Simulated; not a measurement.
# Zn5Sm, a composed functional: a self-consistent calculation at fixed positions

Program: an electronic-structure code (development build), plane waves with its own PAW datasets. The cell is a known structure type with other elements put in, then strained and with its atoms displaced. It was generated, and needn't be a real material.

## Input

Lengths are in Å, energies in eV and positions fractional. Keys for the starting density, mixing and convergence are left out.

```yaml
crystal:
  lattice:
    - [5.111068, -0.033433, -0.016361]
    - [-2.584488, 4.681635, 0.135923]
    - [-0.013163, 0.118675, 4.189451]
  atoms:
    - { symbol: Zn, position: [0.322486, 0.625729, 0.007541] }
    - { symbol: Zn, position: [0.611656, 0.311208, 0.047226] }
    - { symbol: Sm, position: [0.015358, 0.969384, 0.966197] }
    - { symbol: Zn, position: [0.502811, 0.993207, 0.532094] }
    - { symbol: Zn, position: [0.518232, 0.485374, 0.513794] }
    - { symbol: Zn, position: [0.995767, 0.48161, 0.51501] }
kpoints:
  mp_grid: { grid: [4, 4, 4], shift: [0.5, 0.0, 0.5] }
magnetization:
  spin_polarized: false
scf:
  occupations: { method: fermi_dirac }
  lower_state_search: "off"
hamiltonian:
  pseudopotentials: { kind: paw }
  xc: { exchange: pbe, correlation: none }
basis:
  ecutwfc: 420
```

## Result

- Free energy: -24542.2044 eV per cell, -4090.3674 eV per atom (its zero depends on the PAW datasets)
- Energy extrapolated to zero smearing: -24541.9477 eV per cell
- Valence electrons: 76
- k-points at the start of the run: 32
- Spin: not polarised

Electrons near each atom are the smooth valence density's integral over a sphere (radii in Å: Zn 1.40, Sm 1.40). The spheres may overlap, only waves up to 11 Å⁻¹ are summed, and the values aren't ionic charges.

| Atom | Electrons |
|---|---|
| Zn 1 | 11.52 |
| Zn 2 | 11.62 |
| Sm 3 | 13.77 |
| Zn 4 | 11.50 |
| Zn 5 | 11.64 |
| Zn 6 | 11.54 |

Long-wave Fourier components of the smooth valence density, as its integral over the cell times exp(-iG·r), in electrons:

| h k l | d, Å | Re | Im |
|---|---|---|---|
| 0 1 0 | 4.659 | -9.29 | -1.58 |
| 1 -1 0 | 4.505 | -5.42 | -3.99 |
| 1 0 0 | 4.458 | -10.4 | -2.09 |
| 0 0 1 | 4.185 | 0.95 | 2.78 |
| 0 1 1 | 3.203 | 5.94 | 4.95 |
| 1 -1 -1 | 3.116 | 13.0 | -2.64 |
| 1 0 1 | 3.084 | 8.22 | -2.33 |
| 0 1 -1 | 3.031 | 10.1 | -1.68 |
| 1 0 -1 | 3.019 | 5.46 | -6.84 |
| 1 -1 1 | 3.018 | 9.74 | -0.77 |
| 1 -2 0 | 2.669 | 14.0 | -4.85 |
| 1 1 0 | 2.640 | 14.0 | 5.38 |
| 2 -1 0 | 2.555 | 13.5 | 2.70 |
| 0 2 0 | 2.330 | 21.9 | 3.79 |

This state isn't known to be the ground state.
